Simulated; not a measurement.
# Bi4Ni4, PBE: a self-consistent calculation at fixed positions

Program: an electronic-structure code (development build), plane waves with its own PAW datasets. The cell is a known structure type with other elements put in, then strained and with its atoms displaced. It was generated, and needn't be a real material.

## Input

Lengths are in Å, energies in eV and positions fractional. Keys for the starting density, mixing and convergence are left out.

```yaml
crystal:
  lattice:
    - [5.108404, 0.006758, -0.033945]
    - [0.00551, 4.189469, 0.022323]
    - [-0.05146, 0.041506, 7.754504]
  atoms:
    - { symbol: Bi, position: [0.310766, 0.491794, 0.195809] }
    - { symbol: Bi, position: [0.742386, 0.490928, 0.797051] }
    - { symbol: Ni, position: [0.250303, 0.028878, 0.403239] }
    - { symbol: Ni, position: [0.803135, 0.989123, 0.586413] }
    - { symbol: Bi, position: [0.254029, 0.989808, 0.734632] }
    - { symbol: Bi, position: [0.740117, 0.986407, 0.268783] }
    - { symbol: Ni, position: [0.992603, 0.403817, 0.529341] }
    - { symbol: Ni, position: [0.504139, 0.5339, 0.52019] }
kpoints:
  mp_grid: { grid: [4, 4, 3], shift: [0.5, 0.5, 0.0] }
magnetization:
  spin_polarized: false
scf:
  occupations: { method: fermi_dirac }
  lower_state_search: "off"
hamiltonian:
  pseudopotentials: { kind: paw }
  xc: pbe
basis:
  ecutwfc: 420
```

## Result

- Free energy: -72943.2022 eV per cell, -9117.9003 eV per atom (its zero depends on the PAW datasets)
- Energy extrapolated to zero smearing: -72943.0921 eV per cell
- Valence electrons: 132
- k-points at the start of the run: 24
- Spin: not polarised

Electrons near each atom are the smooth valence density's integral over a sphere (radii in Å: Bi 1.40, Ni 1.38). The spheres may overlap, only waves up to 11 Å⁻¹ are summed, and the values aren't ionic charges.

| Atom | Electrons |
|---|---|
| Bi 1 | 12.93 |
| Bi 2 | 13.03 |
| Ni 3 | 17.92 |
| Ni 4 | 18.26 |
| Bi 5 | 12.94 |
| Bi 6 | 12.91 |
| Ni 7 | 18.16 |
| Ni 8 | 17.83 |

Long-wave Fourier components of the smooth valence density, as its integral over the cell times exp(-iG·r), in electrons:

| h k l | d, Å | Re | Im |
|---|---|---|---|
| 0 0 1 | 7.754 | -57.2 | 4.60 |
| 1 0 0 | 5.108 | -0.66 | 1.09 |
| 1 0 -1 | 4.292 | 9.50 | -8.52 |
| 1 0 1 | 4.240 | -20.5 | 5.79 |
| 0 1 0 | 4.189 | 2.72 | -6.83 |
| 0 0 2 | 3.877 | 5.75 | -8.76 |
| 0 1 1 | 3.702 | -6.97 | 1.17 |
| 0 1 -1 | 3.669 | -5.62 | 10.9 |
| 1 1 0 | 3.244 | 6.38 | -12.7 |
| 1 -1 0 | 3.235 | 12.9 | 8.44 |
| 1 0 -2 | 3.108 | -7.12 | 5.44 |
| 1 0 2 | 3.068 | 17.1 | -2.48 |
| 1 -1 -1 | 3.003 | -21.5 | -6.31 |
| 1 1 -1 | 2.993 | -19.8 | 8.32 |

This state isn't known to be the ground state.
